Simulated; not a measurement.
# HgCl2, a composed functional: a self-consistent calculation at fixed positions

Program: an electronic-structure code (development build), plane waves with its own PAW datasets. The cell is a known structure type with other elements put in, then strained and with its atoms displaced. It was generated, and needn't be a real material.

## Input

Lengths are in Å, energies in eV and positions fractional. Keys for the starting density, mixing and convergence are left out.

```yaml
crystal:
  lattice:
    - [1.887845, 3.226456, 0.078324]
    - [-1.86352, 3.212412, -0.031208]
    - [0.164462, -2.103428, 5.951555]
  atoms:
    - { symbol: Hg, position: [0.006114, 0.98831, 0.009049] }
    - { symbol: Cl, position: [0.248502, 0.232967, 0.739359] }
    - { symbol: Cl, position: [0.748, 0.721382, 0.213303] }
kpoints:
  mp_grid: { grid: [6, 6, 3], shift: [0.5, 0.5, 0.0] }
magnetization:
  spin_polarized: false
scf:
  occupations: { method: fermi_dirac }
  lower_state_search: "off"
hamiltonian:
  pseudopotentials: { kind: paw }
  xc: { exchange: r2scan, correlation: pbe }
basis:
  ecutwfc: 500
```

## Result

- Free energy: -15995.3288 eV per cell, -5331.7763 eV per atom (its zero depends on the PAW datasets)
- Energy extrapolated to zero smearing: -15995.3288 eV per cell
- Valence electrons: 34
- k-points at the start of the run: 54
- Spin: not polarised

Electrons near each atom are the smooth valence density's integral over a sphere (radii in Å: Hg 1.40, Cl 1.28). The spheres may overlap, only waves up to 11 Å⁻¹ are summed, and the values aren't ionic charges.

| Atom | Electrons |
|---|---|
| Hg 1 | 18.57 |
| Cl 2 | 6.24 |
| Cl 3 | 6.36 |

Long-wave Fourier components of the smooth valence density, as the integral over the cell of the density times exp(-iG·r), in electrons:

| h k l | d, Å | Re | Im |
|---|---|---|---|
| 0 0 1 | 5.959 | 18.3 | -0.76 |
| 1 0 0 | 3.228 | 13.2 | -0.51 |
| 1 1 -1 | 3.160 | 12.6 | 1.20 |
| 0 1 0 | 3.154 | 12.7 | 0.90 |
| 0 1 -1 | 3.079 | 5.36 | 1.70 |
| 1 1 0 | 3.042 | 5.55 | -0.66 |
| 1 0 -1 | 2.998 | 5.57 | 1.20 |
| 0 0 2 | 2.980 | 5.87 | -3.42 |
| 1 0 1 | 2.702 | 17.2 | -0.17 |
| 1 1 -2 | 2.595 | 16.3 | 0.88 |
| 0 1 1 | 2.566 | 16.0 | 1.69 |
| 0 1 -2 | 2.449 | 9.43 | 2.03 |
| 1 1 1 | 2.409 | 9.50 | -0.42 |
| 1 0 -2 | 2.338 | 8.96 | 0.97 |

This state isn't known to be the ground state.
